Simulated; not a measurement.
# YNaS2, PBE: a self-consistent calculation at fixed positions

Program: an electronic-structure code (development build), plane waves with its own PAW datasets. The cell is strained, with displaced atoms. It was generated, and needn't be a real material.

## Input

Lengths are in Å, energies in eV and positions fractional. Keys for the starting density, mixing and convergence are left out.

```yaml
crystal:
  lattice:
    - [3.934531, 0.016183, 0.011377]
    - [-1.953251, 3.380224, -0.010371]
    - [-1.943569, 1.112306, 6.603503]
  atoms:
    - { symbol: "Y", position: [0.51754, 0.559546, 0.475043] }
    - { symbol: Na, position: [0.869964, 0.946697, 0.950461] }
    - { symbol: S, position: [0.101701, 0.624053, 0.746631] }
    - { symbol: S, position: [0.768646, 0.204387, 0.309209] }
kpoints:
  mp_grid: { grid: [5, 5, 3], shift: [0.0, 0.5, 0.5] }
magnetization:
  spin_polarized: false
scf:
  occupations: { method: fermi_dirac }
  lower_state_search: "off"
hamiltonian:
  pseudopotentials: { kind: paw }
  xc: pbe
basis:
  ecutwfc: 420
```

## Result

- Free energy: -7145.2176 eV per cell, -1786.3044 eV per atom (its zero depends on the PAW datasets)
- Energy extrapolated to zero smearing: -7145.2176 eV per cell
- Valence electrons: 32
- k-points at the start of the run: 38
- Spin: not polarised

Electrons near each atom are the smooth valence density's integral over a sphere (radii in Å: Y 1.40, Na 1.40, S 1.32). The spheres may overlap, only waves up to 11 Å⁻¹ are summed, and the values aren't ionic charges.

| Atom | Electrons |
|---|---|
| Y 1 | 9.16 |
| Na 2 | 8.38 |
| S 3 | 5.44 |
| S 4 | 5.61 |

Long-wave Fourier components of the smooth valence density, as its integral over the cell times exp(-iG·r), in electrons:

| h k l | d, Å | Re | Im |
|---|---|---|---|
| 0 0 1 | 6.611 | -3.12 | 1.56 |
| 1 0 0 | 3.367 | 1.88 | 7.06 |
| 0 1 0 | 3.341 | -0.27 | 3.60 |
| 1 -1 -1 | 3.338 | 0.46 | 0.51 |
| 0 0 2 | 3.305 | 5.71 | 7.90 |
| 1 0 -1 | 3.225 | 6.66 | -1.44 |
| 1 -1 0 | 3.214 | 5.73 | 5.44 |
| 0 1 1 | 3.204 | 5.90 | 0.92 |
| 1 0 1 | 2.817 | 11.1 | 6.90 |
| 0 1 -1 | 2.801 | 14.2 | 0.86 |
| 1 -1 -2 | 2.790 | 15.9 | -0.11 |
| 1 -1 1 | 2.585 | 2.15 | 2.12 |
| 1 0 -2 | 2.583 | 1.77 | 2.71 |
| 0 1 2 | 2.573 | 1.53 | 5.86 |

This state isn't known to be the ground state.
